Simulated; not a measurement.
# CH3F, a composed functional: a self-consistent calculation at fixed positions

Program: an electronic-structure code (development build), plane waves with its own PAW datasets. The system is an isolated atom, molecule or cluster in a periodic box.

## Input

Lengths are in Å, energies in eV and positions fractional. Keys for the starting density, mixing and convergence are left out.

```yaml
crystal:
  lattice:
    - [9.414714, 0.0, 0.0]
    - [0.0, 9.298236, 0.0]
    - [0.0, 0.0, 8.859601]
  atoms:
    - { symbol: C, position: [0.501398289, 0.487060401, 0.461665123] }
    - { symbol: H, position: [0.480006112, 0.599701746, 0.422558885] }
    - { symbol: H, position: [0.504074284, 0.486850401, 0.579883166] }
    - { symbol: H, position: [0.604654196, 0.452550795, 0.422766189] }
    - { symbol: F, position: [0.395345804, 0.400298254, 0.420116834] }
kpoints:
  mp_grid: { grid: [1, 1, 1], shift: [0, 0, 0] }
magnetization:
  spin_polarized: false
scf:
  occupations: { method: fermi_dirac }
hamiltonian:
  pseudopotentials: { kind: paw }
  xc: { exchange: pbe, correlation: pbe, exx: { coeff: 0.44 } }
basis:
  ecutwfc: 420
```

## Result

- Free energy: -1107.1591 eV per cell, -221.4318 eV per atom (its zero depends on the PAW datasets)
- Valence electrons: 14
- k-points at the start of the run: 1
- Spin: not polarised

Electrons near each atom are the smooth valence density's integral over a sphere (radii in Å: C 1.06, H 0.66, F 0.96). The spheres may overlap, only waves up to 11 Å⁻¹ are summed, and the values aren't ionic charges.

| Atom | Electrons |
|---|---|
| C 1 | 5.03 |
| H 2 | 0.86 |
| H 3 | 0.95 |
| H 4 | 0.90 |
| F 5 | 6.92 |

Long-wave Fourier components of the smooth valence density, as its integral over the cell times exp(-iG·r), in electrons:

| h k l | d, Å | Re | Im |
|---|---|---|---|
| 1 0 0 | 9.415 | -11.8 | -3.78 |
| 0 1 0 | 9.298 | -11.9 | -4.20 |
| 0 0 1 | 8.860 | -12.1 | -4.64 |
| 1 1 0 | 6.616 | 7.85 | 6.06 |
| 1 -1 0 | 6.616 | 12.3 | -0.31 |
| 1 0 1 | 6.452 | 8.41 | 6.90 |
| 1 0 -1 | 6.452 | 12.0 | -0.52 |
| 0 1 1 | 6.414 | 8.47 | 7.34 |
| 0 1 -1 | 6.414 | 12.1 | -0.19 |
| 1 1 1 | 5.301 | -4.13 | -7.10 |
| 1 1 -1 | 5.301 | -9.63 | -3.18 |
| 1 -1 1 | 5.301 | -10.6 | -3.78 |
| 1 -1 -1 | 5.301 | -10.7 | 4.35 |
| 2 0 0 | 4.707 | 6.55 | 5.46 |

This state isn't known to be the ground state.
